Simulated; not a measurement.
# O6B2Tl6, PBE: a self-consistent calculation at fixed positions

Program: an electronic-structure code (development build), plane waves with its own PAW datasets. The cell is disordered. It was generated, and needn't be a real material.

## Input

Lengths are in Å, energies in eV and positions fractional. Keys for the starting density, mixing and convergence are left out.

```yaml
crystal:
  lattice:
    - [6.057415, -1.073686, 0.2665]
    - [-0.721824, 6.90067, -0.445768]
    - [1.172856, -1.191352, 7.963247]
  atoms:
    - { symbol: O, position: [0.77354, 0.154511, 0.769226] }
    - { symbol: O, position: [0.625532, 0.271193, 0.594889] }
    - { symbol: O, position: [0.768717, 0.90654, 0.932212] }
    - { symbol: O, position: [0.978503, 0.228784, 0.502487] }
    - { symbol: O, position: [0.699725, 0.561217, 0.441634] }
    - { symbol: O, position: [0.106593, 0.220313, 0.859368] }
    - { symbol: B, position: [0.375977, 0.030684, 0.834559] }
    - { symbol: B, position: [0.628113, 0.478445, 0.867023] }
    - { symbol: Tl, position: [0.091652, 0.774574, 0.081711] }
    - { symbol: Tl, position: [0.750928, 0.293925, 0.124473] }
    - { symbol: Tl, position: [0.638747, 0.912961, 0.354924] }
    - { symbol: Tl, position: [0.055467, 0.87602, 0.570863] }
    - { symbol: Tl, position: [0.265408, 0.455979, 0.260053] }
    - { symbol: Tl, position: [0.297469, 0.54911, 0.68441] }
kpoints:
  mp_grid: { grid: [3, 3, 3], shift: [0.5, 0.5, 0.0] }
magnetization:
  spin_polarized: false
scf:
  occupations: { method: fermi_dirac }
  lower_state_search: "off"
hamiltonian:
  pseudopotentials: { kind: paw }
  xc: pbe
basis:
  ecutwfc: 420
```

## Result

- Free energy: -72354.3766 eV per cell, -5168.1698 eV per atom (its zero depends on the PAW datasets)
- Energy extrapolated to zero smearing: -72354.2021 eV per cell
- Valence electrons: 120
- k-points at the start of the run: 14
- Spin: not polarised

Electrons near each atom are the smooth valence density's integral over a sphere (radii in Å: O 0.95, B 1.15, Tl 1.40). The spheres may overlap, only waves up to 11 Å⁻¹ are summed, and the values aren't ionic charges.

| Atom | Electrons |
|---|---|
| O 1 | 5.18 |
| O 2 | 5.20 |
| O 3 | 5.25 |
| O 4 | 5.27 |
| O 5 | 5.31 |
| O 6 | 5.27 |
| B 7 | 1.87 |
| B 8 | 1.85 |
| Tl 9 | 11.12 |
| Tl 10 | 11.12 |
| Tl 11 | 11.12 |
| Tl 12 | 11.08 |
| Tl 13 | 11.13 |
| Tl 14 | 11.10 |

Long-wave Fourier components of the smooth valence density, as the integral over the cell of the density times exp(-iG·r), in electrons:

| h k l | d, Å | Re | Im |
|---|---|---|---|
| 0 0 1 | 7.833 | -7.98 | -0.87 |
| 0 1 0 | 6.575 | -1.53 | -2.86 |
| 1 0 0 | 5.841 | 10.5 | 6.43 |
| 0 1 -1 | 5.537 | -3.78 | -8.56 |
| 1 0 1 | 5.082 | 10.9 | 3.98 |
| 1 -1 0 | 5.012 | -3.36 | 13.4 |
| 1 -1 1 | 4.856 | -7.51 | 0.04 |
| 0 1 1 | 4.650 | 7.15 | 3.55 |
| 1 0 -1 | 4.364 | -0.50 | -3.82 |
| 1 1 0 | 3.920 | 21.9 | 19.2 |
| 0 0 2 | 3.916 | 0.75 | -7.85 |
| 1 -1 -1 | 3.785 | -6.83 | -8.66 |
| 0 1 -2 | 3.659 | 12.4 | -1.52 |
| 1 -1 2 | 3.590 | -18.0 | -6.12 |

This state isn't known to be the ground state.
